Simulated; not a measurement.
# SePd, PBE: a self-consistent calculation at fixed positions

Program: an electronic-structure code (development build), plane waves with its own PAW datasets. The cell is a known structure type with other elements put in, at an estimated volume. It was generated, and needn't be a real material.

## Input

Lengths are in Å, energies in eV and positions fractional. Keys for the starting density, mixing and convergence are left out.

```yaml
crystal:
  lattice:
    - [0.0, 2.649428, 2.649428]
    - [2.649428, 0.0, 2.649428]
    - [2.649428, 2.649428, 0.0]
  atoms:
    - { symbol: Se, position: [0.5, 0.5, 0.5] }
    - { symbol: Pd, position: [0.0, 0.0, 0.0] }
kpoints:
  mp_grid: { grid: [6, 6, 6], shift: [0.0, 0.0, 0.0] }
magnetization:
  spin_polarized: false
scf:
  occupations: { method: fermi_dirac }
  lower_state_search: "off"
hamiltonian:
  pseudopotentials: { kind: paw }
  xc: pbe
basis:
  ecutwfc: 420
```

## Result

- Free energy: -12442.3573 eV per cell, -6221.1786 eV per atom (its zero depends on the PAW datasets)
- Energy extrapolated to zero smearing: -12442.3309 eV per cell
- Valence electrons: 34
- k-points at the start of the run: 16
- Spin: not polarised

Electrons near each atom are the smooth valence density's integral over a sphere (radii in Å: Se 1.40, Pd 1.40). The spheres may overlap, only waves up to 11 Å⁻¹ are summed, and the values aren't ionic charges.

| Atom | Electrons |
|---|---|
| Se 1 | 15.06 |
| Pd 2 | 17.24 |

Long-wave Fourier components of the smooth valence density, as the integral over the cell of the density times exp(-iG·r), in electrons:

| h k l | d, Å | Re | Im |
|---|---|---|---|
| 0 0 1 | 3.059 | 0.85 | 0.00 |
| 0 1 0 | 3.059 | 0.85 | 0.00 |
| 1 0 0 | 3.059 | 0.85 | 0.00 |
| 1 1 1 | 3.059 | 0.85 | 0.00 |
| 0 1 1 | 2.649 | 20.3 | 0.00 |
| 1 0 1 | 2.649 | 20.3 | 0.00 |
| 1 1 0 | 2.649 | 20.3 | 0.00 |
| 0 1 -1 | 1.873 | 14.0 | 0.00 |
| 1 0 -1 | 1.873 | 14.0 | 0.00 |
| 1 1 2 | 1.873 | 14.0 | 0.00 |
| 1 -1 0 | 1.873 | 14.0 | 0.00 |
| 1 2 1 | 1.873 | 14.0 | 0.00 |
| 2 1 1 | 1.873 | 14.0 | 0.00 |
| 0 1 2 | 1.598 | -1.17 | 0.00 |

This state isn't known to be the ground state.
